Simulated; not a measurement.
# Na2Se2F8, a composed functional: a self-consistent calculation at fixed positions

Program: an electronic-structure code (development build), plane waves with its own PAW datasets. The cell is a known structure type with other elements put in, then strained and with its atoms displaced. It was generated, and needn't be a real material.

## Input

Lengths are in Å, energies in eV and positions fractional. Keys for the starting density, mixing and convergence are left out.

```yaml
crystal:
  lattice:
    - [3.662772, 3.347718, 0.006791]
    - [3.702148, -3.39071, 0.029876]
    - [-0.036424, 0.025038, -7.346785]
  atoms:
    - { symbol: Na, position: [0.654864, 0.343109, 0.75204] }
    - { symbol: Na, position: [0.34379, 0.658228, 0.256209] }
    - { symbol: Se, position: [0.161636, 0.830845, 0.750807] }
    - { symbol: Se, position: [0.837249, 0.153206, 0.250527] }
    - { symbol: F, position: [0.291257, 0.707308, 0.916136] }
    - { symbol: F, position: [0.70703, 0.290498, 0.413382] }
    - { symbol: F, position: [0.709099, 0.287026, 0.081167] }
    - { symbol: F, position: [0.295109, 0.702866, 0.583842] }
    - { symbol: F, position: [0.191961, 0.133087, 0.749851] }
    - { symbol: F, position: [0.809997, 0.866309, 0.249852] }
    - { symbol: F, position: [0.133589, 0.19942, 0.246198] }
    - { symbol: F, position: [0.863369, 0.806515, 0.750031] }
kpoints:
  mp_grid: { grid: [4, 4, 3], shift: [0.5, 0.5, 0.5] }
magnetization:
  spin_polarized: false
scf:
  occupations: { method: fermi_dirac }
  lower_state_search: "off"
hamiltonian:
  pseudopotentials: { kind: paw }
  xc: { exchange: b88, correlation: lda }
basis:
  ecutwfc: 420
```

## Result

- Free energy: -20555.9901 eV per cell, -1712.9992 eV per atom (its zero depends on the PAW datasets)
- Energy extrapolated to zero smearing: -20555.9048 eV per cell
- Valence electrons: 106
- k-points at the start of the run: 24
- Spin: not polarised

Electrons near each atom are the smooth valence density's integral over a sphere (radii in Å: Na 1.40, Se 1.40, F 0.96). The spheres may overlap, only waves up to 11 Å⁻¹ are summed, and the values aren't ionic charges.

| Atom | Electrons |
|---|---|
| Na 1 | 8.26 |
| Na 2 | 8.27 |
| Se 3 | 22.07 |
| Se 4 | 22.33 |
| F 5 | 7.10 |
| F 6 | 7.09 |
| F 7 | 7.03 |
| F 8 | 7.07 |
| F 9 | 7.01 |
| F 10 | 7.15 |
| F 11 | 7.05 |
| F 12 | 7.08 |

Long-wave Fourier components of the smooth valence density, as its integral over the cell times exp(-iG·r), in electrons:

| h k l | d, Å | Re | Im |
|---|---|---|---|
| 0 0 1 | 7.346 | 0.08 | 0.03 |
| 0 1 0 | 5.000 | 11.7 | 0.50 |
| 1 0 0 | 4.943 | 11.5 | 0.03 |
| 0 1 -1 | 4.156 | 23.4 | 0.67 |
| 0 1 1 | 4.111 | -22.6 | -1.61 |
| 1 0 -1 | 4.104 | -22.6 | 0.38 |
| 1 0 1 | 4.098 | 23.2 | 0.11 |
| 1 1 0 | 3.682 | 50.3 | 1.69 |
| 0 0 2 | 3.673 | -49.7 | 0.83 |
| 1 -1 0 | 3.369 | -13.9 | 1.08 |
| 1 1 -1 | 3.305 | -0.42 | -0.08 |
| 1 1 1 | 3.279 | 0.14 | -0.06 |
| 1 -1 1 | 3.070 | 33.9 | -1.06 |
| 1 -1 -1 | 3.054 | -34.1 | 0.13 |

This state isn't known to be the ground state.
